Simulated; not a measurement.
# Cs2Cu4Cd6, PBE: a self-consistent calculation at fixed positions

Program: an electronic-structure code (development build), plane waves with its own PAW datasets. The cell is a known structure type with other elements put in, then strained and with its atoms displaced. It was generated, and needn't be a real material.

## Input

Lengths are in Å, energies in eV and positions fractional. Keys for the starting density, mixing and convergence are left out.

```yaml
crystal:
  lattice:
    - [4.739295, 5.937966, 0.013161]
    - [4.713031, -5.916935, 0.010632]
    - [-0.013753, -0.00117, -5.463593]
  atoms:
    - { symbol: Cs, position: [0.666293, 0.321873, 0.749474] }
    - { symbol: Cs, position: [0.337266, 0.670253, 0.216154] }
    - { symbol: Cu, position: [0.872887, 0.842626, 0.009391] }
    - { symbol: Cu, position: [0.165735, 0.138492, 0.504645] }
    - { symbol: Cu, position: [0.127373, 0.117359, 0.991947] }
    - { symbol: Cu, position: [0.818746, 0.84688, 0.527699] }
    - { symbol: Cd, position: [0.110014, 0.874041, 0.76503] }
    - { symbol: Cd, position: [0.878477, 0.113081, 0.262868] }
    - { symbol: Cd, position: [0.579491, 0.844233, 0.74954] }
    - { symbol: Cd, position: [0.401854, 0.156391, 0.221813] }
    - { symbol: Cd, position: [0.852919, 0.614238, 0.249636] }
    - { symbol: Cd, position: [0.183016, 0.399103, 0.724265] }
kpoints:
  mp_grid: { grid: [3, 3, 4], shift: [0.0, 0.5, 0.5] }
magnetization:
  spin_polarized: false
scf:
  occupations: { method: fermi_dirac }
  lower_state_search: "off"
hamiltonian:
  pseudopotentials: { kind: paw }
  xc: pbe
basis:
  ecutwfc: 420
```

## Result

- Free energy: -87361.6109 eV per cell, -7280.1342 eV per atom (its zero depends on the PAW datasets)
- Energy extrapolated to zero smearing: -87361.5521 eV per cell
- Valence electrons: 214
- k-points at the start of the run: 18
- Spin: not polarised

Electrons near each atom are the smooth valence density's integral over a sphere (radii in Å: Cs 1.40, Cu 1.40, Cd 1.40). The spheres may overlap, only waves up to 11 Å⁻¹ are summed, and the values aren't ionic charges.

| Atom | Electrons |
|---|---|
| Cs 1 | 6.71 |
| Cs 2 | 6.74 |
| Cu 3 | 19.17 |
| Cu 4 | 18.86 |
| Cu 5 | 19.02 |
| Cu 6 | 18.94 |
| Cd 7 | 19.18 |
| Cd 8 | 18.94 |
| Cd 9 | 18.92 |
| Cd 10 | 18.85 |
| Cd 11 | 18.99 |
| Cd 12 | 18.84 |

Long-wave Fourier components of the smooth valence density, as its integral over the cell times exp(-iG·r), in electrons:

| h k l | d, Å | Re | Im |
|---|---|---|---|
| 1 0 0 | 7.407 | 49.6 | -2.09 |
| 0 1 0 | 7.375 | 57.5 | 6.07 |
| 1 -1 0 | 5.927 | 69.8 | -4.54 |
| 0 0 1 | 5.463 | 1.97 | 3.54 |
| 1 1 0 | 4.726 | -34.4 | 4.07 |
| 1 0 -1 | 4.406 | -18.4 | -0.32 |
| 0 1 -1 | 4.398 | 25.0 | 3.26 |
| 1 0 1 | 4.388 | 26.9 | -4.97 |
| 0 1 1 | 4.382 | -15.9 | 4.85 |
| 1 -1 -1 | 4.018 | 22.9 | -14.3 |
| 1 -1 1 | 4.016 | -24.1 | -8.48 |
| 2 0 0 | 3.703 | -20.6 | 3.43 |
| 0 2 0 | 3.687 | -20.7 | -2.56 |
| 2 -1 0 | 3.652 | 35.5 | -10.3 |

This state isn't known to be the ground state.
